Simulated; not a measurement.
# N4Ni4Li4, r2SCAN: a self-consistent calculation at fixed positions

Program: an electronic-structure code (development build), plane waves with its own PAW datasets. The cell is a slab in vacuum. It was generated, and needn't be a real material.

## Input

Lengths are in Å, energies in eV and positions fractional. Keys for the starting density, mixing and convergence are left out.

```yaml
crystal:
  lattice:
    - [3.368409, 0.0, 0.0]
    - [1.701088, -2.959841, 0.0]
    - [0.0, 0.0, 26.80860296]
  atoms:
    - { symbol: "N", position: [0.139974, 0.220723, 0.34491096] }
    - { symbol: "N", position: [0.467371, 0.61412, 0.44707847] }
    - { symbol: "N", position: [0.890274, 0.844008, 0.54753474] }
    - { symbol: "N", position: [0.294187, 0.174362, 0.65102698] }
    - { symbol: Ni, position: [0.856144, 0.903891, 0.3170624] }
    - { symbol: Ni, position: [0.134241, 0.141971, 0.42525384] }
    - { symbol: Ni, position: [0.487343, 0.536346, 0.52021022] }
    - { symbol: Ni, position: [0.819861, 0.917522, 0.63273306] }
    - { symbol: Li, position: [0.491066, 0.457026, 0.3607914] }
    - { symbol: Li, position: [0.74657, 0.939109, 0.47988905] }
    - { symbol: Li, position: [0.167164, 0.215898, 0.577739] }
    - { symbol: Li, position: [0.495234, 0.616766, 0.6829376] }
kpoints:
  mp_grid: { grid: [6, 6, 1], shift: [0.0, 0.0, 0.0] }
magnetization:
  spin_polarized: false
scf:
  occupations: { method: fermi_dirac }
  lower_state_search: "off"
hamiltonian:
  pseudopotentials: { kind: paw }
  xc: r2scan
efield:
  axis: 3
  dipole_correction: true
basis:
  ecutwfc: 500
```

## Result

- Free energy: -25737.3680 eV per cell, -2144.7807 eV per atom (its zero depends on the PAW datasets)
- Energy extrapolated to zero smearing: -25737.2146 eV per cell
- Valence electrons: 104
- k-points at the start of the run: 20
- Spin: not polarised

Electrons near each atom are the smooth valence density's integral over a sphere (radii in Å: N 1.02, Ni 1.38, Li 1.40). The spheres may overlap, only waves up to 11 Å⁻¹ are summed, and the values aren't ionic charges.

| Atom | Electrons |
|---|---|
| N 1 | 4.78 |
| N 2 | 4.97 |
| N 3 | 4.81 |
| N 4 | 5.04 |
| Ni 5 | 17.57 |
| Ni 6 | 18.22 |
| Ni 7 | 18.06 |
| Ni 8 | 18.42 |
| Li 9 | 4.36 |
| Li 10 | 4.33 |
| Li 11 | 3.77 |
| Li 12 | 3.37 |

Long-wave Fourier components of the smooth valence density, as its integral over the cell times exp(-iG·r), in electrons:

| h k l | d, Å | Re | Im |
|---|---|---|---|
| 0 0 1 | 26.809 | -77.0 | -7.71 |
| 0 0 2 | 13.404 | 20.6 | 4.58 |
| 0 0 3 | 8.936 | 17.5 | 4.58 |
| 0 0 4 | 6.702 | -14.7 | -5.25 |
| 0 0 5 | 5.362 | -9.50 | -6.47 |
| 0 0 6 | 4.468 | 21.2 | 16.2 |
| 0 0 7 | 3.830 | -8.90 | -7.08 |
| 0 0 8 | 3.351 | -10.5 | -19.2 |
| 0 0 9 | 2.979 | 16.7 | 42.2 |
| 0 1 0 | 2.960 | 18.8 | 5.07 |
| 0 1 1 | 2.942 | -12.0 | -6.34 |
| 0 1 -1 | 2.942 | -3.97 | 3.00 |
| 1 1 0 | 2.935 | 8.99 | 10.0 |
| 1 0 0 | 2.920 | 7.24 | 7.31 |

This state isn't known to be the ground state.
